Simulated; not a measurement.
# Si2Ru2La, r2SCAN: a self-consistent calculation at fixed positions

Program: an electronic-structure code (development build), plane waves with its own PAW datasets. The cell is a known structure type with other elements put in, at an estimated volume. It was generated, and needn't be a real material.

## Input

Lengths are in Å, energies in eV and positions fractional. Keys for the starting density, mixing and convergence are left out.

```yaml
crystal:
  lattice:
    - [0.0, 4.13207056, 0.0]
    - [4.13207056, 0.0, 0.0]
    - [2.06603477, 2.06603477, -5.17164843]
  atoms:
    - { symbol: Si, position: [0.373, 0.373, 0.254] }
    - { symbol: Si, position: [0.627, 0.627, 0.746] }
    - { symbol: Ru, position: [0.75, 0.25, 0.5] }
    - { symbol: Ru, position: [0.25, 0.75, 0.5] }
    - { symbol: La, position: [0.0, 0.0, 0.0] }
kpoints:
  mp_grid: { grid: [5, 5, 4], shift: [0.0, 0.0, 0.0] }
magnetization:
  spin_polarized: false
scf:
  occupations: { method: fermi_dirac }
  lower_state_search: "off"
hamiltonian:
  pseudopotentials: { kind: paw }
  xc: r2scan
basis:
  ecutwfc: 500
```

## Result

- Free energy: -19328.6711 eV per cell, -3865.7342 eV per atom (its zero depends on the PAW datasets)
- Energy extrapolated to zero smearing: -19328.6220 eV per cell
- Valence electrons: 51
- k-points at the start of the run: 33
- Spin: not polarised

Electrons near each atom are the smooth valence density's integral over a sphere (radii in Å: Si 1.40, Ru 1.40, La 1.40). The spheres may overlap, only waves up to 11 Å⁻¹ are summed, and the values aren't ionic charges.

| Atom | Electrons |
|---|---|
| Si 1 | 3.84 |
| Si 2 | 3.84 |
| Ru 3 | 15.39 |
| Ru 4 | 15.39 |
| La 5 | 8.22 |

Long-wave Fourier components of the smooth valence density, as its integral over the cell times exp(-iG·r), in electrons:

| h k l | d, Å | Re | Im |
|---|---|---|---|
| 0 0 1 | 5.172 | -19.5 | 0.00 |
| 0 1 1 | 3.837 | 3.10 | 0.00 |
| 1 0 1 | 3.837 | 3.10 | 0.00 |
| 0 1 0 | 3.837 | 3.10 | 0.00 |
| 1 0 0 | 3.837 | 3.10 | 0.00 |
| 1 1 1 | 2.922 | -13.1 | 0.00 |
| 1 -1 0 | 2.922 | -13.1 | 0.00 |
| 0 1 2 | 2.647 | 4.18 | 0.00 |
| 0 1 -1 | 2.647 | 4.18 | 0.00 |
| 1 0 2 | 2.647 | 4.18 | 0.00 |
| 1 0 -1 | 2.647 | 4.18 | 0.00 |
| 0 0 2 | 2.586 | 18.0 | 0.00 |
| 1 1 0 | 2.544 | 19.0 | 0.00 |
| 1 1 2 | 2.544 | 19.0 | 0.00 |

This state isn't known to be the ground state.
